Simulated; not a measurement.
# ZnO4C4H4, a composed functional: a self-consistent calculation at fixed positions

Program: an electronic-structure code (development build), plane waves with its own PAW datasets. The cell matches entry 7012468 of the Crystallography Open Database, at 1.047 times its volume per atom.

## Input

Lengths are in Å, energies in eV and positions fractional. Keys for the starting density, mixing and convergence are left out.

```yaml
crystal:
  lattice:
    - [3.851047, 3.038341, 0.0]
    - [3.851047, -3.038341, 0.0]
    - [2.015786, 0.0, -6.021057]
  atoms:
    - { symbol: Zn, position: [0.9956, 0.0044, 0.0] }
    - { symbol: O, position: [0.8061, 0.2007, 0.7488] }
    - { symbol: O, position: [0.7993, 0.1939, 0.2512] }
    - { symbol: C, position: [0.392, 0.414, 0.5863] }
    - { symbol: C, position: [0.586, 0.608, 0.4137] }
    - { symbol: H, position: [0.231, 0.538, 0.6679] }
    - { symbol: H, position: [0.462, 0.769, 0.3321] }
    - { symbol: H, position: [0.299541, 0.301958, 0.50174] }
    - { symbol: H, position: [0.698042, 0.700459, 0.49826] }
    - { symbol: C, position: [0.5435, 0.1941, 0.7576] }
    - { symbol: C, position: [0.8059, 0.4565, 0.2424] }
    - { symbol: O, position: [0.4096, 0.0128, 0.9029] }
    - { symbol: O, position: [0.9872, 0.5904, 0.0971] }
kpoints:
  mp_grid: { grid: [4, 4, 3], shift: [0.5, 0.5, 0.5] }
magnetization:
  spin_polarized: false
scf:
  occupations: { method: fermi_dirac }
  lower_state_search: "off"
hamiltonian:
  pseudopotentials: { kind: paw }
  xc: { exchange: r2scan, correlation: pbesol }
basis:
  ecutwfc: 500
```

## Result

- Free energy: -6684.7504 eV per cell, -514.2116 eV per atom (its zero depends on the PAW datasets)
- Energy extrapolated to zero smearing: -6684.7504 eV per cell
- Valence electrons: 56
- k-points at the start of the run: 16
- Spin: not polarised

Electrons near each atom are the smooth valence density's integral over a sphere (radii in Å: Zn 1.40, O 0.95, C 1.06, H 0.66). The spheres may overlap, only waves up to 11 Å⁻¹ are summed, and the values aren't ionic charges.

| Atom | Electrons |
|---|---|
| Zn 1 | 11.65 |
| O 2 | 5.98 |
| O 3 | 5.98 |
| C 4 | 4.77 |
| C 5 | 4.77 |
| H 6 | 1.01 |
| H 7 | 1.01 |
| H 8 | 0.88 |
| H 9 | 0.88 |
| C 10 | 5.40 |
| C 11 | 5.40 |
| O 12 | 5.99 |
| O 13 | 5.99 |

Long-wave Fourier components of the smooth valence density, as its integral over the cell times exp(-iG·r), in electrons:

| h k l | d, Å | Re | Im |
|---|---|---|---|
| 0 0 1 | 6.021 | 11.5 | 0.00 |
| 0 1 0 | 4.671 | 6.00 | -10.2 |
| 1 0 0 | 4.671 | 6.00 | 10.2 |
| 0 1 1 | 4.118 | 21.3 | 8.76 |
| 1 0 1 | 4.118 | 21.3 | -8.76 |
| 1 1 1 | 3.684 | -4.54 | 0.00 |
| 1 1 0 | 3.652 | 10.8 | 0.00 |
| 0 1 -1 | 3.374 | 8.45 | -6.16 |
| 1 0 -1 | 3.374 | 8.45 | 6.16 |
| 1 -1 0 | 3.038 | -2.60 | -0.77 |
| 0 0 2 | 3.010 | 1.36 | 0.00 |
| 0 1 2 | 2.803 | 4.71 | 19.0 |
| 1 0 2 | 2.803 | 4.71 | -19.0 |
| 1 1 2 | 2.800 | 5.11 | 0.00 |

This state isn't known to be the ground state.
